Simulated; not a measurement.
# Mn7Cl14, a composed functional: a self-consistent calculation at fixed positions

Program: an electronic-structure code (development build), plane waves with its own PAW datasets. The cell is a slab in vacuum. It was generated, and needn't be a real material.

## Input

Lengths are in Å, energies in eV and positions fractional. Keys for the starting density, mixing and convergence are left out.

```yaml
crystal:
  lattice:
    - [3.76489, 0.0, 0.0]
    - [1.870523, -5.893191, 0.0]
    - [0.0, 0.0, 38.61953504]
  atoms:
    - { symbol: Mn, position: [0.480521, 0.921968, 0.28636859] }
    - { symbol: Mn, position: [0.119465, 0.842984, 0.36554358] }
    - { symbol: Mn, position: [0.596211, 0.744556, 0.44653562] }
    - { symbol: Mn, position: [0.147482, 0.577311, 0.52846446] }
    - { symbol: Mn, position: [0.632168, 0.516052, 0.61130266] }
    - { symbol: Mn, position: [0.156466, 0.430481, 0.69478506] }
    - { symbol: Mn, position: [0.709226, 0.370752, 0.77990414] }
    - { symbol: Cl, position: [0.673873, 0.740943, 0.22009587] }
    - { symbol: Cl, position: [0.198068, 0.647944, 0.30242286] }
    - { symbol: Cl, position: [0.651897, 0.565362, 0.38162694] }
    - { symbol: Cl, position: [0.253982, 0.439222, 0.46627638] }
    - { symbol: Cl, position: [0.740354, 0.347268, 0.55451421] }
    - { symbol: Cl, position: [0.336909, 0.222389, 0.6355844] }
    - { symbol: Cl, position: [0.887791, 0.147046, 0.71594056] }
    - { symbol: Cl, position: [0.888092, 0.17812, 0.2610154] }
    - { symbol: Cl, position: [0.461211, 0.085987, 0.34908366] }
    - { symbol: Cl, position: [0.980941, 0.006762, 0.43204571] }
    - { symbol: Cl, position: [0.494832, 0.874967, 0.51482988] }
    - { symbol: Cl, position: [0.969605, 0.808869, 0.59455597] }
    - { symbol: Cl, position: [0.617371, 0.690593, 0.67276508] }
    - { symbol: Cl, position: [0.107188, 0.582663, 0.75731145] }
kpoints:
  mp_grid: { grid: [5, 3, 1], shift: [0.0, 0.5, 0.0] }
magnetization:
  spin_polarized: false
scf:
  occupations: { method: fermi_dirac }
  lower_state_search: "off"
hamiltonian:
  pseudopotentials: { kind: paw }
  xc: { exchange: rpw86, correlation: none }
efield:
  axis: 3
  dipole_correction: true
basis:
  ecutwfc: 420
```

## Result

- Free energy: -42326.0970 eV per cell, -2015.5284 eV per atom (its zero depends on the PAW datasets)
- Energy extrapolated to zero smearing: -42325.2484 eV per cell
- Valence electrons: 203
- k-points at the start of the run: 8
- Spin: not polarised

Electrons near each atom are the smooth valence density's integral over a sphere (radii in Å: Mn 1.40, Cl 1.28). The spheres may overlap, only waves up to 11 Å⁻¹ are summed, and the values aren't ionic charges.

| Atom | Electrons |
|---|---|
| Mn 1 | 13.89 |
| Mn 2 | 14.11 |
| Mn 3 | 13.88 |
| Mn 4 | 13.92 |
| Mn 5 | 13.93 |
| Mn 6 | 14.03 |
| Mn 7 | 13.92 |
| Cl 8 | 5.92 |
| Cl 9 | 6.15 |
| Cl 10 | 6.19 |
| Cl 11 | 6.14 |
| Cl 12 | 6.20 |
| Cl 13 | 6.14 |
| Cl 14 | 6.14 |
| Cl 15 | 6.05 |
| Cl 16 | 6.20 |
| Cl 17 | 6.16 |
| Cl 18 | 6.14 |
| Cl 19 | 6.13 |
| Cl 20 | 6.18 |
| Cl 21 | 6.19 |

Long-wave Fourier components of the smooth valence density, as its integral over the cell times exp(-iG·r), in electrons:

| h k l | d, Å | Re | Im |
|---|---|---|---|
| 0 0 1 | 38.620 | -108 | 7.31 |
| 0 0 2 | 19.310 | -25.0 | 3.79 |
| 0 0 3 | 12.873 | 26.5 | -5.64 |
| 0 0 4 | 9.655 | 17.7 | -7.37 |
| 0 0 5 | 7.724 | -4.65 | 3.25 |
| 0 0 6 | 6.437 | -11.2 | 9.31 |
| 0 1 0 | 5.893 | -28.5 | 27.7 |
| 0 1 1 | 5.826 | 49.7 | -77.9 |
| 0 1 -1 | 5.826 | -18.8 | 22.7 |
| 0 1 2 | 5.636 | -22.0 | 50.5 |
| 0 1 -2 | 5.636 | 12.8 | -12.1 |
| 0 0 7 | 5.517 | -2.45 | 0.66 |
| 0 1 3 | 5.358 | 8.13 | 4.30 |
| 0 1 -3 | 5.358 | 17.8 | -6.71 |

This state isn't known to be the ground state.
